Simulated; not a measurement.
# Ca2Ge2K2S8, r2SCAN: a self-consistent calculation at fixed positions

Program: an electronic-structure code (development build), plane waves with its own PAW datasets. The cell is a known structure type with other elements put in, at an estimated volume. It was generated, and needn't be a real material.

## Input

Lengths are in Å, energies in eV and positions fractional. Keys for the starting density, mixing and convergence are left out.

```yaml
crystal:
  lattice:
    - [6.466605, 0.0, 0.0]
    - [0.0, 6.604678, 0.0]
    - [-2.612369, 0.0, 8.136568]
  atoms:
    - { symbol: Ca, position: [0.2698, 0.96425, 0.94753] }
    - { symbol: Ca, position: [0.7302, 0.46425, 0.05247] }
    - { symbol: Ge, position: [0.72077, 0.99863, 0.82084] }
    - { symbol: Ge, position: [0.27923, 0.49863, 0.17916] }
    - { symbol: K, position: [0.2329, 0.9821, 0.4361] }
    - { symbol: K, position: [0.7671, 0.4821, 0.5639] }
    - { symbol: S, position: [0.4741, 0.2375, 0.7753] }
    - { symbol: S, position: [0.5259, 0.7375, 0.2247] }
    - { symbol: S, position: [0.4843, 0.228, 0.2084] }
    - { symbol: S, position: [0.5157, 0.728, 0.7916] }
    - { symbol: S, position: [0.9208, 0.0008, 0.6589] }
    - { symbol: S, position: [0.0792, 0.5008, 0.3411] }
    - { symbol: S, position: [0.0729, 0.5567, 0.927] }
    - { symbol: S, position: [0.9271, 0.0567, 0.073] }
kpoints:
  mp_grid: { grid: [3, 3, 3], shift: [0.5, 0.5, 0.5] }
magnetization:
  spin_polarized: false
scf:
  occupations: { method: fermi_dirac, width: 0.1309 }
  lower_state_search: "off"
hamiltonian:
  pseudopotentials: { kind: paw }
  xc: r2scan
basis:
  ecutwfc: 500
```

## Result

- Free energy: -22596.4094 eV per cell, -1614.0292 eV per atom (its zero depends on the PAW datasets)
- Energy extrapolated to zero smearing: -22596.1288 eV per cell
- Valence electrons: 114
- k-points at the start of the run: 10
- Spin: not polarised

Electrons near each atom are the smooth valence density's integral over a sphere (radii in Å: Ca 1.40, Ge 1.40, K 1.40, S 1.32). The spheres may overlap, only waves up to 11 Å⁻¹ are summed, and the values aren't ionic charges.

| Atom | Electrons |
|---|---|
| Ca 1 | 8.45 |
| Ca 2 | 8.45 |
| Ge 3 | 13.57 |
| Ge 4 | 13.57 |
| K 5 | 7.82 |
| K 6 | 7.82 |
| S 7 | 5.36 |
| S 8 | 5.36 |
| S 9 | 5.36 |
| S 10 | 5.36 |
| S 11 | 5.37 |
| S 12 | 5.37 |
| S 13 | 5.36 |
| S 14 | 5.36 |

Long-wave Fourier components of the smooth valence density, as its integral over the cell times exp(-iG·r), in electrons:

| h k l | d, Å | Re | Im |
|---|---|---|---|
| 0 0 1 | 8.137 | 21.6 | 0.00 |
| 1 0 0 | 6.157 | -7.02 | 0.00 |
| 1 0 -1 | 5.844 | 17.6 | 0.00 |
| 0 1 1 | 5.128 | -1.79 | 24.4 |
| 0 1 -1 | 5.128 | 1.79 | -24.4 |
| 1 1 0 | 4.504 | 3.66 | 2.61 |
| 1 -1 0 | 4.504 | -3.66 | 2.61 |
| 1 1 -1 | 4.377 | 3.36 | 10.4 |
| 1 -1 -1 | 4.377 | -3.36 | 10.4 |
| 1 0 1 | 4.316 | -26.9 | 0.00 |
| 0 0 2 | 4.068 | -6.85 | 0.00 |
| 1 0 -2 | 4.003 | 10.7 | 0.00 |
| 1 1 1 | 3.613 | 1.19 | 6.85 |
| 1 -1 1 | 3.613 | -1.19 | 6.85 |

This state isn't known to be the ground state.
